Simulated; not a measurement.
# Er2Cs2Se6Zn2, a composed functional: a self-consistent calculation at fixed positions

Program: an electronic-structure code (development build), plane waves with its own PAW datasets. The cell is a slab in vacuum. It was generated, and needn't be a real material.

## Input

Lengths are in Å, energies in eV and positions fractional. Keys for the starting density, mixing and convergence are left out.

```yaml
crystal:
  lattice:
    - [8.151315, 0.0, 0.0]
    - [1.026118, -3.995298, 0.0]
    - [0.0, 0.0, 23.188631]
  atoms:
    - { symbol: Er, position: [0.986869, 0.0226, 0.153829] }
    - { symbol: Er, position: [0.991925, 0.979278, 0.3957] }
    - { symbol: Cs, position: [0.515756, 0.748592, 0.047844] }
    - { symbol: Cs, position: [0.468953, 0.26012, 0.282441] }
    - { symbol: Se, position: [0.233141, 0.376225, 0.134684] }
    - { symbol: Se, position: [0.764012, 0.617839, 0.367317] }
    - { symbol: Se, position: [0.764903, 0.632337, 0.185979] }
    - { symbol: Se, position: [0.229462, 0.411509, 0.428034] }
    - { symbol: Se, position: [0.892492, 0.046924, 0.043424] }
    - { symbol: Se, position: [0.112897, 0.962188, 0.280257] }
    - { symbol: Zn, position: [0.077737, 0.469007, 0.050279] }
    - { symbol: Zn, position: [0.922632, 0.541357, 0.270948] }
kpoints:
  mp_grid: { grid: [3, 5, 1], shift: [0.0, 0.5, 0.0] }
magnetization:
  spin_polarized: false
scf:
  occupations: { method: fermi_dirac }
  lower_state_search: "off"
hamiltonian:
  pseudopotentials: { kind: paw }
  xc:
    exchange: { pbe: { weight: 1.0, kappa: 0.812, mu: 0.177 } }
    correlation: lda
basis:
  ecutwfc: 420
```

## Result

- Free energy: -75198.5288 eV per cell, -6266.5441 eV per atom (its zero depends on the PAW datasets)
- Energy extrapolated to zero smearing: -75197.9268 eV per cell
- Valence electrons: 182
- k-points at the start of the run: 8
- Spin: not polarised

Electrons near each atom are the smooth valence density's integral over a sphere (radii in Å: Er 1.40, Cs 1.40, Se 1.40, Zn 1.40). The spheres may overlap, only waves up to 11 Å⁻¹ are summed, and the values aren't ionic charges.

| Atom | Electrons |
|---|---|
| Er 1 | 20.05 |
| Er 2 | 19.96 |
| Cs 3 | 6.69 |
| Cs 4 | 6.71 |
| Se 5 | 15.15 |
| Se 6 | 15.08 |
| Se 7 | 15.18 |
| Se 8 | 14.89 |
| Se 9 | 15.12 |
| Se 10 | 15.13 |
| Zn 11 | 11.28 |
| Zn 12 | 11.34 |

Long-wave Fourier components of the smooth valence density, as its integral over the cell times exp(-iG·r), in electrons:

| h k l | d, Å | Re | Im |
|---|---|---|---|
| 0 0 1 | 23.189 | 15.4 | -123 |
| 0 0 2 | 11.594 | -10.4 | -5.89 |
| 1 0 0 | 7.895 | 75.2 | 1.65 |
| 0 0 3 | 7.729 | 8.44 | -47.3 |
| 1 0 1 | 7.474 | 10.8 | -45.2 |
| 1 0 -1 | 7.474 | 1.98 | 56.8 |
| 1 0 2 | 6.526 | -5.17 | -12.6 |
| 1 0 -2 | 6.526 | -1.83 | -6.79 |
| 0 0 4 | 5.797 | -26.9 | 2.38 |
| 1 0 3 | 5.523 | -7.70 | -11.3 |
| 1 0 -3 | 5.523 | 12.4 | 34.3 |
| 1 0 4 | 4.673 | -12.1 | 3.64 |
| 1 0 -4 | 4.673 | -17.8 | -3.12 |
| 0 0 5 | 4.638 | 22.7 | -8.08 |

This state isn't known to be the ground state.
